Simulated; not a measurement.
# KLaO2, a composed functional: a self-consistent calculation at fixed positions

Program: an electronic-structure code (development build), plane waves with its own PAW datasets. The cell is strained, with displaced atoms. It was generated, and needn't be a real material.

## Input

Lengths are in Å, energies in eV and positions fractional. Keys for the starting density, mixing and convergence are left out.

```yaml
crystal:
  lattice:
    - [3.673291, -0.036992, -0.002896]
    - [-1.868681, 3.21021, 0.077221]
    - [-1.852205, 1.229882, 6.308785]
  atoms:
    - { symbol: K, position: [0.000149, 0.040791, 0.94901] }
    - { symbol: La, position: [0.535255, 0.490148, 0.49235] }
    - { symbol: O, position: [0.264634, 0.770654, 0.714212] }
    - { symbol: O, position: [0.706741, 0.156032, 0.288107] }
kpoints:
  mp_grid: { grid: [6, 6, 3], shift: [0.0, 0.0, 0.0] }
magnetization:
  spin_polarized: false
scf:
  occupations: { method: tetrahedron }
  lower_state_search: "off"
hamiltonian:
  pseudopotentials: { kind: paw }
  xc: { exchange: { rpbe: 0.77, slater: 0.23 }, correlation: pbe }
basis:
  ecutwfc: 420
```

## Result

- Free energy: -8862.6608 eV per cell, -2215.6652 eV per atom (its zero depends on the PAW datasets)
- Valence electrons: 32
- k-points at the start of the run: 56
- Spin: not polarised

Electrons near each atom are the smooth valence density's integral over a sphere (radii in Å: K 1.40, La 1.40, O 0.95). The spheres may overlap, only waves up to 11 Å⁻¹ are summed, and the values aren't ionic charges.

| Atom | Electrons |
|---|---|
| K 1 | 7.94 |
| La 2 | 8.32 |
| O 3 | 5.63 |
| O 4 | 5.61 |

Long-wave Fourier components of the smooth valence density, as the integral over the cell of the density times exp(-iG·r), in electrons:

| h k l | d, Å | Re | Im |
|---|---|---|---|
| 0 0 1 | 6.277 | -3.82 | 2.02 |
| 1 -1 -1 | 3.178 | 1.64 | 1.06 |
| 0 0 2 | 3.138 | 0.17 | 3.67 |
| 1 0 0 | 3.123 | -0.68 | 0.78 |
| 0 1 0 | 3.120 | 4.04 | -0.81 |
| 0 1 1 | 3.064 | 0.33 | -1.25 |
| 1 -1 0 | 3.016 | -0.10 | 1.39 |
| 1 0 -1 | 2.972 | 0.35 | -3.47 |
| 1 -1 -2 | 2.683 | 15.4 | -3.96 |
| 1 0 1 | 2.649 | 15.8 | 1.53 |
| 0 1 -1 | 2.584 | 13.3 | -0.72 |
| 0 1 2 | 2.492 | 1.87 | 1.28 |
| 1 -1 1 | 2.414 | 3.81 | 2.32 |
| 1 0 -2 | 2.392 | 5.22 | -1.06 |

This state isn't known to be the ground state.
